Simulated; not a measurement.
# Sb, r2SCAN: a self-consistent calculation at fixed positions

Program: an electronic-structure code (development build), plane waves with its own PAW datasets. The system is an isolated atom, molecule or cluster in a periodic box.

## Input

Lengths are in Å, energies in eV and positions fractional. Keys for the starting density, mixing and convergence are left out.

```yaml
crystal:
  lattice:
    - [9.761856, 0.0, 0.0]
    - [0.0, 11.337782, 0.0]
    - [0.0, 0.0, 8.906063]
  atoms:
    - { symbol: Sb, position: [0.952092, 0.710553, 0.477086] }
kpoints:
  mp_grid: { grid: [1, 1, 1], shift: [0.0, 0.0, 0.0] }
magnetization:
  spin_polarized: false
scf:
  occupations: { method: fermi_dirac }
  lower_state_search: "off"
hamiltonian:
  pseudopotentials: { kind: paw }
  xc: r2scan
basis:
  ecutwfc: 500
```

## Result

- Free energy: -6494.9981 eV per cell, -6494.9981 eV per atom (its zero depends on the PAW datasets)
- Energy extrapolated to zero smearing: -6494.7901 eV per cell
- Valence electrons: 15
- k-points at the start of the run: 1
- Spin: not polarised

Electrons near each atom are the smooth valence density's integral over a sphere (radii in Å: Sb 1.40). The spheres may overlap, only waves up to 11 Å⁻¹ are summed, and the values aren't ionic charges.

| Atom | Electrons |
|---|---|
| Sb 1 | 12.78 |

Long-wave Fourier components of the smooth valence density, as its integral over the cell times exp(-iG·r), in electrons:

| h k l | d, Å | Re | Im |
|---|---|---|---|
| 0 1 0 | 11.338 | -3.50 | 13.8 |
| 1 0 0 | 9.762 | 13.4 | 4.17 |
| 0 0 1 | 8.906 | -13.7 | -1.99 |
| 1 1 0 | 7.398 | -7.00 | 11.5 |
| 1 -1 0 | 7.398 | 0.71 | -13.4 |
| 0 1 1 | 7.004 | 5.06 | -12.3 |
| 0 1 -1 | 7.004 | 1.38 | -13.2 |
| 1 0 1 | 6.579 | -11.8 | -5.62 |
| 1 0 -1 | 6.579 | -12.9 | -2.04 |
| 1 1 1 | 5.691 | 8.00 | -9.64 |
| 1 1 -1 | 5.691 | 4.93 | -11.5 |
| 1 -1 1 | 5.691 | -2.45 | 12.3 |
| 1 -1 -1 | 5.691 | 1.14 | 12.5 |
| 0 2 0 | 5.669 | -11.0 | -5.94 |

This state isn't known to be the ground state.
